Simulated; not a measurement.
# BaAlGeH, r2SCAN: a self-consistent calculation at fixed positions

Program: an electronic-structure code (development build), plane waves with its own PAW datasets. The cell matches entry 4302558 of the Crystallography Open Database, at 0.990 times its volume per atom.

## Input

Lengths are in Å, energies in eV and positions fractional. Keys for the starting density, mixing and convergence are left out.

```yaml
crystal:
  lattice:
    - [2.16536, 3.750511, 0.0]
    - [-2.16536, 3.750511, 0.0]
    - [0.0, 0.0, 5.199108]
  atoms:
    - { symbol: Ba, position: [0.0, 0.0, 0.0] }
    - { symbol: Al, position: [0.66667, 0.66666, 0.5395] }
    - { symbol: Ge, position: [0.33333, 0.33334, 0.4551] }
    - { symbol: H, position: [0.66667, 0.66666, 0.8703] }
kpoints:
  mp_grid: { grid: [5, 5, 4], shift: [0.0, 0.0, 0.5] }
magnetization:
  spin_polarized: false
scf:
  occupations: { method: fermi_dirac, width: 0.0241 }
  lower_state_search: "off"
hamiltonian:
  pseudopotentials: { kind: paw }
  xc: r2scan
basis:
  ecutwfc: 500
```

## Result

- Free energy: -10826.2594 eV per cell, -2706.5649 eV per atom (its zero depends on the PAW datasets)
- Energy extrapolated to zero smearing: -10826.2594 eV per cell
- Valence electrons: 28
- k-points at the start of the run: 14
- Spin: not polarised

Electrons near each atom are the smooth valence density's integral over a sphere (radii in Å: Ba 1.40, Al 1.40, Ge 1.40, H 0.66). The spheres may overlap, only waves up to 11 Å⁻¹ are summed, and the values aren't ionic charges.

| Atom | Electrons |
|---|---|
| Ba 1 | 7.39 |
| Al 2 | 2.20 |
| Ge 3 | 13.08 |
| H 4 | 0.71 |

Long-wave Fourier components of the smooth valence density, as its integral over the cell times exp(-iG·r), in electrons:

| h k l | d, Å | Re | Im |
|---|---|---|---|
| 0 0 1 | 5.199 | -6.16 | -2.31 |
| 0 1 0 | 3.751 | -1.64 | -7.93 |
| 1 0 0 | 3.751 | -1.64 | -7.93 |
| 1 1 0 | 3.751 | -1.64 | 7.93 |
| 0 1 1 | 3.042 | 5.21 | 9.21 |
| 0 1 -1 | 3.042 | 11.2 | 7.17 |
| 1 0 1 | 3.042 | 5.21 | 9.21 |
| 1 0 -1 | 3.042 | 11.2 | 7.17 |
| 1 1 1 | 3.042 | 11.2 | -7.17 |
| 1 1 -1 | 3.042 | 5.21 | -9.21 |
| 0 0 2 | 2.600 | 10.0 | 5.33 |
| 1 -1 0 | 2.165 | 9.56 | 0.00 |
| 1 2 0 | 2.165 | 9.56 | 0.00 |
| 2 1 0 | 2.165 | 9.56 | 0.00 |

This state isn't known to be the ground state.
